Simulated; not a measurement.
# Al2HgSe4, r2SCAN: a self-consistent calculation at fixed positions

Program: an electronic-structure code (development build), plane waves with its own PAW datasets. The cell is a known structure type with other elements put in, at an estimated volume, with no exact symmetry. It was generated, and needn't be a real material.

## Input

Lengths are in Å, energies in eV and positions fractional. Keys for the starting density, mixing and convergence are left out.

```yaml
crystal:
  lattice:
    - [0.05407868, 5.65433371, 0.11717987]
    - [5.66598058, 0.05407868, -0.00970757]
    - [2.86916195, 2.74396498, -5.31575566]
  atoms:
    - { symbol: Al, position: [0.754347, 0.253798, 0.493099] }
    - { symbol: Hg, position: [0.002067, 0.000103, 0.004646] }
    - { symbol: Se, position: [0.40335, 0.413529, 0.72367] }
    - { symbol: Se, position: [0.582326, 0.124274, 0.277957] }
    - { symbol: Se, position: [0.86762, 0.866856, 0.721551] }
    - { symbol: Se, position: [0.133703, 0.605061, 0.276205] }
    - { symbol: Al, position: [0.506431, 0.494357, 0.990021] }
kpoints:
  mp_grid: { grid: [4, 4, 4], shift: [0.0, 0.5, 0.0] }
magnetization:
  spin_polarized: false
scf:
  occupations: { method: fermi_dirac }
  lower_state_search: "off"
hamiltonian:
  pseudopotentials: { kind: paw }
  xc: r2scan
basis:
  ecutwfc: 500
```

## Result

- Free energy: -36826.6624 eV per cell, -5260.9518 eV per atom (its zero depends on the PAW datasets)
- Energy extrapolated to zero smearing: -36826.6624 eV per cell
- Valence electrons: 90
- k-points at the start of the run: 32
- Spin: not polarised

Electrons near each atom are the smooth valence density's integral over a sphere (radii in Å: Al 1.40, Hg 1.40, Se 1.40). The spheres may overlap, only waves up to 11 Å⁻¹ are summed, and the values aren't ionic charges.

| Atom | Electrons |
|---|---|
| Al 1 | 2.31 |
| Hg 2 | 18.66 |
| Se 3 | 15.23 |
| Se 4 | 15.23 |
| Se 5 | 15.22 |
| Se 6 | 15.18 |
| Al 7 | 2.35 |

Long-wave Fourier components of the smooth valence density, as its integral over the cell times exp(-iG·r), in electrons:

| h k l | d, Å | Re | Im |
|---|---|---|---|
| 0 0 1 | 5.366 | 7.39 | -0.45 |
| 1 0 0 | 5.087 | 10.3 | 0.26 |
| 0 1 1 | 5.018 | 11.1 | -0.92 |
| 0 1 0 | 5.002 | 11.4 | 0.29 |
| 1 0 1 | 4.917 | 10.1 | -1.54 |
| 1 1 1 | 4.040 | 15.8 | -0.79 |
| 1 -1 0 | 3.963 | 15.5 | -0.55 |
| 1 1 0 | 3.269 | 14.3 | 44.4 |
| 1 -1 -1 | 3.237 | 15.9 | -44.4 |
| 1 1 2 | 3.187 | 14.4 | -44.7 |
| 1 -1 1 | 3.140 | 12.3 | 43.3 |
| 1 0 -1 | 3.080 | 17.4 | -0.69 |
| 0 1 2 | 3.030 | 16.6 | -2.18 |
| 0 1 -1 | 3.019 | 15.9 | 1.56 |

This state isn't known to be the ground state.
